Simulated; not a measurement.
# TiZn7F16, PBEsol +U: a self-consistent calculation at fixed positions

Program: an electronic-structure code (development build), plane waves with its own PAW datasets. The cell is a crystal's, with a point defect. It was generated, and needn't be a real material.

## Input

Lengths are in Å, energies in eV and positions fractional. Keys for the starting density, mixing and convergence are left out.

```yaml
crystal:
  lattice:
    - [4.70082644, 4.70082644, 0.0]
    - [-4.70082644, 4.70082644, 0.0]
    - [0.0, 0.0, 6.2050909]
  atoms:
    - { symbol: Ti, position: [0.0, 0.0, 0.0], spin: 2.0 }
    - { symbol: Zn, position: [0.0, 0.0, 0.5] }
    - { symbol: Zn, position: [0.5, 0.5, 0.0] }
    - { symbol: Zn, position: [0.5, 0.5, 0.5] }
    - { symbol: Zn, position: [0.5, 0.0, 0.25] }
    - { symbol: Zn, position: [0.5, 0.0, 0.75] }
    - { symbol: Zn, position: [0.0, 0.5, 0.25] }
    - { symbol: Zn, position: [0.0, 0.5, 0.75] }
    - { symbol: F, position: [0.314674386, 0.0, 0.0] }
    - { symbol: F, position: [0.304, 0.0, 0.5] }
    - { symbol: F, position: [0.804, 0.5, 0.0] }
    - { symbol: F, position: [0.804, 0.5, 0.5] }
    - { symbol: F, position: [0.685325614, 0.0, 0.0] }
    - { symbol: F, position: [0.696, 0.0, 0.5] }
    - { symbol: F, position: [0.196, 0.5, 0.0] }
    - { symbol: F, position: [0.196, 0.5, 0.5] }
    - { symbol: F, position: [0.5, 0.696, 0.25] }
    - { symbol: F, position: [0.5, 0.696, 0.75] }
    - { symbol: F, position: [0.0, 0.202865475, 0.258756984] }
    - { symbol: F, position: [0.0, 0.202865475, 0.741243016] }
    - { symbol: F, position: [0.5, 0.304, 0.25] }
    - { symbol: F, position: [0.5, 0.304, 0.75] }
    - { symbol: F, position: [0.0, 0.797134525, 0.258756984] }
    - { symbol: F, position: [0.0, 0.797134525, 0.741243016] }
kpoints:
  mp_grid: { grid: [3, 3, 3], shift: [0.0, 0.0, 0.0] }
magnetization:
  spin_polarized: true
scf:
  occupations: { method: fermi_dirac }
hamiltonian:
  pseudopotentials: { kind: paw }
  xc: pbesol
  hubbard:
    projectors: all-electron-ortho-atomic
    sites: [{ species: Ti, l: d, u_eff: 2.21 }]
basis:
  ecutwfc: 420
```

## Result

- Free energy: -38257.8113 eV per cell, -1594.0755 eV per atom (its zero depends on the PAW datasets)
- Energy extrapolated to zero smearing: -38257.7882 eV per cell
- Valence electrons: 208
- k-points at the start of the run: 8
- Spin: collinear

Electrons near each atom are the smooth valence density's integral over a sphere (radii in Å: Ti 1.40, Zn 1.40, F 0.96). The spheres may overlap, only waves up to 11 Å⁻¹ are summed, and the values aren't ionic charges. The spin moments are the program's own, from other spheres that don't overlap.

| Atom | Electrons | Spin moment, μB |
|---|---|---|
| Ti 1 | 11.16 | 1.31 |
| Zn 2 | 11.73 | 0.00 |
| Zn 3 | 11.68 | 0.00 |
| Zn 4 | 11.69 | 0.00 |
| Zn 5 | 11.78 | 0.00 |
| Zn 6 | 11.78 | 0.00 |
| Zn 7 | 11.79 | 0.00 |
| Zn 8 | 11.79 | 0.00 |
| F 9 | 6.76 | 0.00 |
| F 10 | 6.73 | 0.00 |
| F 11 | 6.73 | 0.00 |
| F 12 | 6.73 | 0.00 |
| F 13 | 6.76 | 0.00 |
| F 14 | 6.73 | 0.00 |
| F 15 | 6.73 | 0.00 |
| F 16 | 6.73 | 0.00 |
| F 17 | 6.73 | 0.00 |
| F 18 | 6.73 | 0.00 |
| F 19 | 6.75 | 0.01 |
| F 20 | 6.75 | 0.01 |
| F 21 | 6.73 | 0.00 |
| F 22 | 6.73 | 0.00 |
| F 23 | 6.75 | 0.01 |
| F 24 | 6.75 | 0.01 |

Eigenvalues of the Hubbard occupation matrices (spin up; spin down):

- Ti 1 3d: 0.05 0.12 0.12 0.91 0.99; 0.04 0.04 0.04 0.11 0.11

Long-wave Fourier components of the smooth valence density, as its integral over the cell times exp(-iG·r), in electrons:

| h k l | d, Å | Re | Im |
|---|---|---|---|
| 0 1 0 | 6.648 | -1.50 | 0.00 |
| 1 0 0 | 6.648 | -1.19 | 0.00 |
| 0 0 1 | 6.205 | -1.92 | 0.00 |
| 1 1 0 | 4.701 | -2.43 | 0.00 |
| 1 -1 0 | 4.701 | -2.43 | 0.00 |
| 0 1 1 | 4.536 | -1.05 | 0.00 |
| 0 1 -1 | 4.536 | -1.05 | 0.00 |
| 1 0 1 | 4.536 | -2.81 | 0.00 |
| 1 0 -1 | 4.536 | -2.81 | 0.00 |
| 1 1 1 | 3.747 | -1.93 | 0.00 |
| 1 1 -1 | 3.747 | -1.93 | 0.00 |
| 1 -1 1 | 3.747 | -1.93 | 0.00 |
| 1 -1 -1 | 3.747 | -1.93 | 0.00 |
| 0 2 0 | 3.324 | 78.2 | 0.00 |

This state isn't known to be the ground state.
